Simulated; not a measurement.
# GaV4Se8, r2SCAN: a self-consistent calculation at fixed positions

Program: an electronic-structure code (development build), plane waves with its own PAW datasets. The cell matches entry 1526225 of the Crystallography Open Database, at 1.037 times its volume per atom.

## Input

Lengths are in Å, energies in eV and positions fractional. Keys for the starting density, mixing and convergence are left out.

```yaml
crystal:
  lattice:
    - [0.0, 5.129329, 5.129329]
    - [5.129329, 0.0, 5.129329]
    - [5.129329, 5.129329, 0.0]
  atoms:
    - { symbol: Ga, position: [0.0, 0.0, 0.0] }
    - { symbol: V, position: [0.6034, 0.6034, 0.6034] }
    - { symbol: V, position: [0.1898, 0.6034, 0.6034] }
    - { symbol: V, position: [0.6034, 0.6034, 0.1898] }
    - { symbol: V, position: [0.6034, 0.1898, 0.6034] }
    - { symbol: Se, position: [0.3678, 0.3678, 0.3678] }
    - { symbol: Se, position: [0.8966, 0.3678, 0.3678] }
    - { symbol: Se, position: [0.3678, 0.3678, 0.8966] }
    - { symbol: Se, position: [0.3678, 0.8966, 0.3678] }
    - { symbol: Se, position: [0.8637, 0.8637, 0.8637] }
    - { symbol: Se, position: [0.4089, 0.8637, 0.8637] }
    - { symbol: Se, position: [0.8637, 0.8637, 0.4089] }
    - { symbol: Se, position: [0.8637, 0.4089, 0.8637] }
kpoints:
  mp_grid: { grid: [3, 3, 3], shift: [0.0, 0.0, 0.0] }
magnetization:
  spin_polarized: false
scf:
  occupations: { method: cold, width: 0.0833 }
  lower_state_search: "off"
hamiltonian:
  pseudopotentials: { kind: paw }
  xc: r2scan
total_charge: -2
basis:
  ecutwfc: 500
```

## Result

- Free energy: -59273.5298 eV per cell, -4559.5023 eV per atom (its zero depends on the PAW datasets)
- Energy extrapolated to zero smearing: -59273.5177 eV per cell
- Valence electrons: 195
- k-points at the start of the run: 4
- Spin: not polarised

Electrons near each atom are the smooth valence density's integral over a sphere (radii in Å: Ga 1.40, V 1.40, Se 1.40). The spheres may overlap, only waves up to 11 Å⁻¹ are summed, and the values aren't ionic charges.

| Atom | Electrons |
|---|---|
| Ga 1 | 12.24 |
| V 2 | 12.31 |
| V 3 | 12.31 |
| V 4 | 12.31 |
| V 5 | 12.31 |
| Se 6 | 15.25 |
| Se 7 | 15.25 |
| Se 8 | 15.25 |
| Se 9 | 15.25 |
| Se 10 | 15.18 |
| Se 11 | 15.18 |
| Se 12 | 15.18 |
| Se 13 | 15.18 |

Long-wave Fourier components of the smooth valence density, as its integral over the cell times exp(-iG·r), in electrons:

| h k l | d, Å | Re | Im |
|---|---|---|---|
| 0 0 1 | 5.923 | -13.0 | 11.6 |
| 0 1 0 | 5.923 | -13.0 | 11.6 |
| 1 0 0 | 5.923 | -13.0 | 11.6 |
| 1 1 1 | 5.923 | -13.0 | -11.6 |
| 0 1 1 | 5.129 | 10.1 | 0.00 |
| 1 0 1 | 5.129 | 10.1 | 0.00 |
| 1 1 0 | 5.129 | 10.1 | 0.00 |
| 0 1 -1 | 3.627 | 13.9 | 0.00 |
| 1 0 -1 | 3.627 | 13.9 | 0.00 |
| 1 1 2 | 3.627 | 13.9 | 0.00 |
| 1 2 1 | 3.627 | 13.9 | 0.00 |
| 1 -1 0 | 3.627 | 13.9 | 0.00 |
| 2 1 1 | 3.627 | 13.9 | 0.00 |
| 0 1 2 | 3.093 | 17.2 | 10.7 |

This state isn't known to be the ground state.
